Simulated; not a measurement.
# Dy2Cs2Se6Zn2, PBE: a self-consistent calculation at fixed positions

Program: an electronic-structure code (development build), plane waves with its own PAW datasets. The cell matches entry 4317672 of the Crystallography Open Database, at 0.974 times its volume per atom.

## Input

Lengths are in Å, energies in eV and positions fractional. Keys for the starting density, mixing and convergence are left out.

```yaml
crystal:
  lattice:
    - [4.091659, 0.0, 0.0]
    - [2.04583, -7.813719, 0.0]
    - [0.0, 0.0, -10.81343]
  atoms:
    - { symbol: Dy, position: [0.0, 0.0, 0.0] }
    - { symbol: Dy, position: [0.0, 0.0, 0.5] }
    - { symbol: Cs, position: [0.74096, 0.51808, 0.75] }
    - { symbol: Cs, position: [0.25904, 0.48192, 0.25] }
    - { symbol: Se, position: [0.38134, 0.23732, 0.94178] }
    - { symbol: Se, position: [0.61866, 0.76268, 0.44178] }
    - { symbol: Se, position: [0.61866, 0.76268, 0.05822] }
    - { symbol: Se, position: [0.38134, 0.23732, 0.55822] }
    - { symbol: Se, position: [0.05468, 0.89064, 0.75] }
    - { symbol: Se, position: [0.94532, 0.10936, 0.25] }
    - { symbol: Zn, position: [0.4601, 0.0798, 0.75] }
    - { symbol: Zn, position: [0.5399, 0.9202, 0.25] }
kpoints:
  mp_grid: { grid: [5, 3, 2], shift: [0.5, 0.0, 0.5] }
magnetization:
  spin_polarized: false
scf:
  occupations: { method: gaussian, width: 0.1016 }
  lower_state_search: "off"
hamiltonian:
  pseudopotentials: { kind: paw }
  xc: pbe
basis:
  ecutwfc: 420
```

## Result

- Free energy: -72012.8060 eV per cell, -6001.0672 eV per atom (its zero depends on the PAW datasets)
- Energy extrapolated to zero smearing: -72012.6325 eV per cell
- Valence electrons: 178
- k-points at the start of the run: 8
- Spin: not polarised

Electrons near each atom are the smooth valence density's integral over a sphere (radii in Å: Dy 1.40, Cs 1.40, Se 1.40, Zn 1.40). The spheres may overlap, only waves up to 11 Å⁻¹ are summed, and the values aren't ionic charges.

| Atom | Electrons |
|---|---|
| Dy 1 | 17.89 |
| Dy 2 | 17.89 |
| Cs 3 | 6.68 |
| Cs 4 | 6.68 |
| Se 5 | 15.10 |
| Se 6 | 15.10 |
| Se 7 | 15.10 |
| Se 8 | 15.10 |
| Se 9 | 15.13 |
| Se 10 | 15.13 |
| Zn 11 | 11.40 |
| Zn 12 | 11.40 |

Long-wave Fourier components of the smooth valence density, as its integral over the cell times exp(-iG·r), in electrons:

| h k l | d, Å | Re | Im |
|---|---|---|---|
| 0 1 0 | 7.814 | 69.6 | 0.00 |
| 0 1 1 | 6.333 | 11.3 | 0.00 |
| 0 1 -1 | 6.333 | -11.3 | 0.00 |
| 0 0 2 | 5.407 | 14.3 | 0.00 |
| 0 1 2 | 4.446 | 6.95 | 0.00 |
| 0 1 -2 | 4.446 | 6.95 | 0.00 |
| 1 0 0 | 3.958 | -2.69 | 0.00 |
| 1 1 0 | 3.958 | -2.69 | 0.00 |
| 0 2 0 | 3.907 | 3.59 | 0.00 |
| 1 1 1 | 3.717 | -16.4 | 0.00 |
| 1 1 -1 | 3.717 | 16.4 | 0.00 |
| 1 0 1 | 3.717 | 16.4 | 0.00 |
| 1 0 -1 | 3.717 | -16.4 | 0.00 |
| 0 2 1 | 3.674 | -3.81 | 0.00 |

This state isn't known to be the ground state.
